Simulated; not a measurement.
# Ge2LaRh2, PBE0: a self-consistent calculation at fixed positions

Program: an electronic-structure code (development build), plane waves with its own PAW datasets. The cell is a known structure type with other elements put in, at an estimated volume. It was generated, and needn't be a real material.

## Input

Lengths are in Å, energies in eV and positions fractional. Keys for the starting density, mixing and convergence are left out.

```yaml
crystal:
  lattice:
    - [0.0, 4.253232, 0.0]
    - [4.253232, 0.0, 0.0]
    - [2.126616, 2.126616, -5.048577]
  atoms:
    - { symbol: Ge, position: [0.375, 0.375, 0.25] }
    - { symbol: Ge, position: [0.625, 0.625, 0.75] }
    - { symbol: La, position: [0.0, 0.0, 0.0] }
    - { symbol: Rh, position: [0.75, 0.25, 0.5] }
    - { symbol: Rh, position: [0.25, 0.75, 0.5] }
kpoints:
  mp_grid: { grid: [3, 3, 2], shift: [0, 0, 0] }
magnetization:
  spin_polarized: false
scf:
  occupations: { method: gaussian, width: 0.1193 }
hamiltonian:
  pseudopotentials: { kind: paw }
  xc: pbe0
basis:
  ecutwfc: 420
```

## Result

The hybrid ran on the mesh above. Its free energy and density were then corrected to a 5×5×4 mesh, by adding the change that a PBE run showed between the two meshes.

- Free energy: -27658.7779 eV per cell, -5531.7556 eV per atom (its zero depends on the PAW datasets)
- Valence electrons: 73
- k-points at the start of the run: 8
- Spin: not polarised

Electrons near each atom are the smooth valence density's integral over a sphere (radii in Å: Ge 1.40, La 1.40, Rh 1.40). The spheres may overlap, only waves up to 11 Å⁻¹ are summed, and the values aren't ionic charges.

| Atom | Electrons |
|---|---|
| Ge 1 | 13.40 |
| Ge 2 | 13.40 |
| La 3 | 8.18 |
| Rh 4 | 16.47 |
| Rh 5 | 16.47 |

Long-wave Fourier components of the smooth valence density, as its integral over the cell times exp(-iG·r), in electrons:

| h k l | d, Å | Re | Im |
|---|---|---|---|
| 0 0 1 | 5.049 | -21.3 | 0.00 |
| 0 1 0 | 3.920 | -9.79 | 0.00 |
| 0 1 1 | 3.920 | -9.79 | 0.00 |
| 1 0 0 | 3.920 | -9.79 | 0.00 |
| 1 0 1 | 3.920 | -9.79 | 0.00 |
| 1 1 1 | 3.007 | 1.70 | 0.00 |
| 1 -1 0 | 3.007 | 1.71 | 0.00 |
| 0 1 2 | 2.639 | 15.7 | 0.00 |
| 0 1 -1 | 2.639 | 15.7 | 0.00 |
| 1 0 2 | 2.639 | 15.7 | 0.00 |
| 1 0 -1 | 2.639 | 15.7 | 0.00 |
| 1 1 0 | 2.584 | 21.5 | 0.00 |
| 1 1 2 | 2.584 | 21.5 | 0.00 |
| 1 -1 1 | 2.584 | 21.5 | 0.00 |

This state isn't known to be the ground state.
